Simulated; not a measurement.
# Cs2CdCl3, PBE: a self-consistent calculation at fixed positions

Program: an electronic-structure code (development build), plane waves with its own PAW datasets. The cell is a crystal's, with a point defect. It was generated, and needn't be a real material.

## Input

Lengths are in Å, energies in eV and positions fractional. Keys for the starting density, mixing and convergence are left out.

```yaml
crystal:
  lattice:
    - [-0.000449, 5.402184, -0.00048]
    - [5.409542, -0.000449, 0.001971]
    - [2.701385, 2.701638, -8.671771]
  atoms:
    - { symbol: Cs, position: [0.356811, 0.372288, 0.285568] }
    - { symbol: Cs, position: [0.654447, 0.636845, 0.694889] }
    - { symbol: Cd, position: [0.97877, 0.98571, 0.006167] }
    - { symbol: Cl, position: [0.161309, 0.134462, 0.698005] }
    - { symbol: Cl, position: [0.861969, 0.848563, 0.293328] }
    - { symbol: Cl, position: [0.486302, 0.03091, 0.993291] }
kpoints:
  mp_grid: { grid: [4, 4, 2], shift: [0.5, 0.0, 0.5] }
magnetization:
  spin_polarized: true
scf:
  occupations: { method: fermi_dirac }
hamiltonian:
  pseudopotentials: { kind: paw }
  xc: pbe
total_charge: -2
basis:
  ecutwfc: 420
```

## Result

- Free energy: -22831.3552 eV per cell, -3805.2259 eV per atom (its zero depends on the PAW datasets)
- Energy extrapolated to zero smearing: -22831.2967 eV per cell
- Valence electrons: 61
- k-points at the start of the run: 16
- Spin: collinear, with every site's spin moment under 0.01 μB

Electrons near each atom are the smooth valence density's integral over a sphere (radii in Å: Cs 1.40, Cd 1.40, Cl 1.28). The spheres may overlap, only waves up to 11 Å⁻¹ are summed, and the values aren't ionic charges.

| Atom | Electrons |
|---|---|
| Cs 1 | 6.73 |
| Cs 2 | 6.73 |
| Cd 3 | 18.80 |
| Cl 4 | 6.24 |
| Cl 5 | 6.27 |
| Cl 6 | 6.27 |

Long-wave Fourier components of the smooth valence density, as its integral over the cell times exp(-iG·r), in electrons:

| h k l | d, Å | Re | Im |
|---|---|---|---|
| 0 0 1 | 8.672 | 17.4 | -0.81 |
| 0 1 0 | 5.165 | 21.7 | 1.05 |
| 0 1 1 | 5.163 | 22.9 | 0.39 |
| 1 0 1 | 5.158 | 11.4 | 0.46 |
| 1 0 0 | 5.157 | 11.3 | 1.57 |
| 0 0 2 | 4.336 | 4.66 | -2.33 |
| 0 1 -1 | 3.952 | 19.3 | -0.08 |
| 0 1 2 | 3.949 | 19.9 | -0.46 |
| 1 0 2 | 3.948 | 10.4 | 1.02 |
| 1 0 -1 | 3.947 | 10.2 | 2.59 |
| 1 -1 0 | 3.823 | 28.8 | -1.91 |
| 1 1 1 | 3.822 | 28.5 | 3.20 |
| 1 -1 1 | 3.499 | 6.94 | -1.18 |
| 1 1 0 | 3.498 | 6.16 | 3.89 |

This state isn't known to be the ground state.
